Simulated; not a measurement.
# Ni3Ho, r2SCAN: a self-consistent calculation at fixed positions

Program: an electronic-structure code (development build), plane waves with its own PAW datasets. The cell is a known structure type with other elements put in, then strained and with its atoms displaced. It was generated, and needn't be a real material.

## Input

Lengths are in Å, energies in eV and positions fractional. Keys for the starting density, mixing and convergence are left out.

```yaml
crystal:
  lattice:
    - [0.075474, 3.88504, -0.072276]
    - [3.980975, 0.075474, -0.02302]
    - [2.051891, 2.054564, -4.101754]
  atoms:
    - { symbol: Ni, position: [0.739861, 0.243123, 0.500302] }
    - { symbol: Ni, position: [0.258462, 0.777684, 0.494959] }
    - { symbol: Ho, position: [0.985684, 0.001407, 0.007572] }
    - { symbol: Ni, position: [0.505341, 0.496833, 0.006062] }
kpoints:
  mp_grid: { grid: [5, 5, 5], shift: [0.0, 0.5, 0.5] }
magnetization:
  spin_polarized: false
scf:
  occupations: { method: fermi_dirac }
  lower_state_search: standard
hamiltonian:
  pseudopotentials: { kind: paw }
  xc: r2scan
basis:
  ecutwfc: 500
```

## Result

- Free energy: -28863.4476 eV per cell, -7215.8619 eV per atom (its zero depends on the PAW datasets)
- Energy extrapolated to zero smearing: -28863.2096 eV per cell
- Valence electrons: 75
- k-points at the start of the run: 63
- Spin: not polarised

Electrons near each atom are the smooth valence density's integral over a sphere (radii in Å: Ni 1.38, Ho 1.40). The spheres may overlap, only waves up to 11 Å⁻¹ are summed, and the values aren't ionic charges.

| Atom | Electrons |
|---|---|
| Ni 1 | 17.43 |
| Ni 2 | 17.44 |
| Ho 3 | 19.02 |
| Ni 4 | 17.44 |

Long-wave Fourier components of the smooth valence density, as its integral over the cell times exp(-iG·r), in electrons:

| h k l | d, Å | Re | Im |
|---|---|---|---|
| 0 0 1 | 4.052 | 0.67 | -1.81 |
| 0 1 1 | 3.586 | -2.36 | -0.45 |
| 0 1 0 | 3.557 | 3.53 | -0.64 |
| 1 0 1 | 3.551 | 1.60 | 1.72 |
| 1 0 0 | 3.451 | -1.50 | 1.82 |
| 1 1 1 | 2.833 | 0.06 | 0.93 |
| 1 -1 0 | 2.727 | -0.32 | -1.29 |
| 1 1 2 | 2.360 | 46.4 | -1.93 |
| 1 1 0 | 2.285 | 45.2 | -0.67 |
| 1 -1 1 | 2.282 | 45.3 | 1.46 |
| 1 0 2 | 2.256 | -1.33 | 1.19 |
| 0 1 2 | 2.246 | 0.82 | -0.52 |
| 1 -1 -1 | 2.243 | 44.8 | 2.63 |
| 0 1 -1 | 2.224 | -3.71 | -0.03 |

This state isn't known to be the ground state.
